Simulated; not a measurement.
# Sb6Nb10, a composed functional: a self-consistent calculation at fixed positions

Program: an electronic-structure code (development build), plane waves with its own PAW datasets. The cell is a known structure type with other elements put in, then strained and with its atoms displaced. It was generated, and needn't be a real material.

## Input

Lengths are in Å, energies in eV and positions fractional. Keys for the starting density, mixing and convergence are left out.

```yaml
crystal:
  lattice:
    - [4.221882, 7.315539, -0.001174]
    - [-4.22136, 7.315238, 9.4e-05]
    - [-0.000879, -0.000432, 5.852812]
  atoms:
    - { symbol: Sb, position: [0.593205, 0.406759, 0.262046] }
    - { symbol: Sb, position: [0.5708, 0.01182, 0.783144] }
    - { symbol: Sb, position: [0.015899, 0.576514, 0.248197] }
    - { symbol: Sb, position: [0.409522, 0.592848, 0.786146] }
    - { symbol: Sb, position: [0.410676, 0.008087, 0.246782] }
    - { symbol: Sb, position: [0.008243, 0.397481, 0.722642] }
    - { symbol: Nb, position: [0.343529, 0.330916, 0.004871] }
    - { symbol: Nb, position: [0.651741, 0.673972, 0.495054] }
    - { symbol: Nb, position: [0.645217, 0.69034, 0.008316] }
    - { symbol: Nb, position: [0.333969, 0.327389, 0.499717] }
    - { symbol: Nb, position: [0.214455, 0.765455, 0.258335] }
    - { symbol: Nb, position: [0.232628, 0.988999, 0.755517] }
    - { symbol: Nb, position: [0.00523, 0.229599, 0.243771] }
    - { symbol: Nb, position: [0.783432, 0.200524, 0.735201] }
    - { symbol: Nb, position: [0.763082, 0.01197, 0.260884] }
    - { symbol: Nb, position: [0.998915, 0.787032, 0.751863] }
kpoints:
  mp_grid: { grid: [3, 3, 3], shift: [0.0, 0.0, 0.0] }
magnetization:
  spin_polarized: false
scf:
  occupations: { method: fermi_dirac }
  lower_state_search: "off"
hamiltonian:
  pseudopotentials: { kind: paw }
  xc:
    exchange: { pbe: { weight: 1.0, kappa: 1.138, mu: 0.1517 } }
    correlation: lyp
basis:
  ecutwfc: 420
```

## Result

- Free energy: -83607.4977 eV per cell, -5225.4686 eV per atom (its zero depends on the PAW datasets)
- Energy extrapolated to zero smearing: -83607.2297 eV per cell
- Valence electrons: 220
- k-points at the start of the run: 14
- Spin: not polarised

Electrons near each atom are the smooth valence density's integral over a sphere (radii in Å: Sb 1.40, Nb 1.40). The spheres may overlap, only waves up to 11 Å⁻¹ are summed, and the values aren't ionic charges.

| Atom | Electrons |
|---|---|
| Sb 1 | 13.27 |
| Sb 2 | 13.35 |
| Sb 3 | 13.27 |
| Sb 4 | 13.28 |
| Sb 5 | 13.33 |
| Sb 6 | 13.21 |
| Nb 7 | 11.40 |
| Nb 8 | 11.25 |
| Nb 9 | 11.34 |
| Nb 10 | 11.35 |
| Nb 11 | 11.02 |
| Nb 12 | 11.06 |
| Nb 13 | 11.03 |
| Nb 14 | 11.03 |
| Nb 15 | 11.03 |
| Nb 16 | 11.00 |

Long-wave Fourier components of the smooth valence density, as its integral over the cell times exp(-iG·r), in electrons:

| h k l | d, Å | Re | Im |
|---|---|---|---|
| 1 1 0 | 7.315 | -11.0 | 2.07 |
| 1 0 0 | 7.313 | -14.9 | -4.51 |
| 0 1 0 | 7.313 | -6.97 | -2.65 |
| 0 0 1 | 5.853 | 1.37 | -2.03 |
| 1 1 -1 | 4.571 | -1.68 | -0.70 |
| 1 0 -1 | 4.570 | -7.61 | -2.57 |
| 0 1 1 | 4.570 | 1.50 | 8.28 |
| 1 1 1 | 4.570 | 1.21 | 3.71 |
| 0 1 -1 | 4.569 | 4.08 | -0.93 |
| 1 0 1 | 4.569 | -5.10 | -1.87 |
| 2 1 0 | 4.223 | 0.35 | 3.75 |
| 1 2 0 | 4.223 | -1.27 | 3.94 |
| 1 -1 0 | 4.222 | -5.76 | 5.17 |
| 2 2 0 | 3.658 | 7.16 | 5.03 |

This state isn't known to be the ground state.
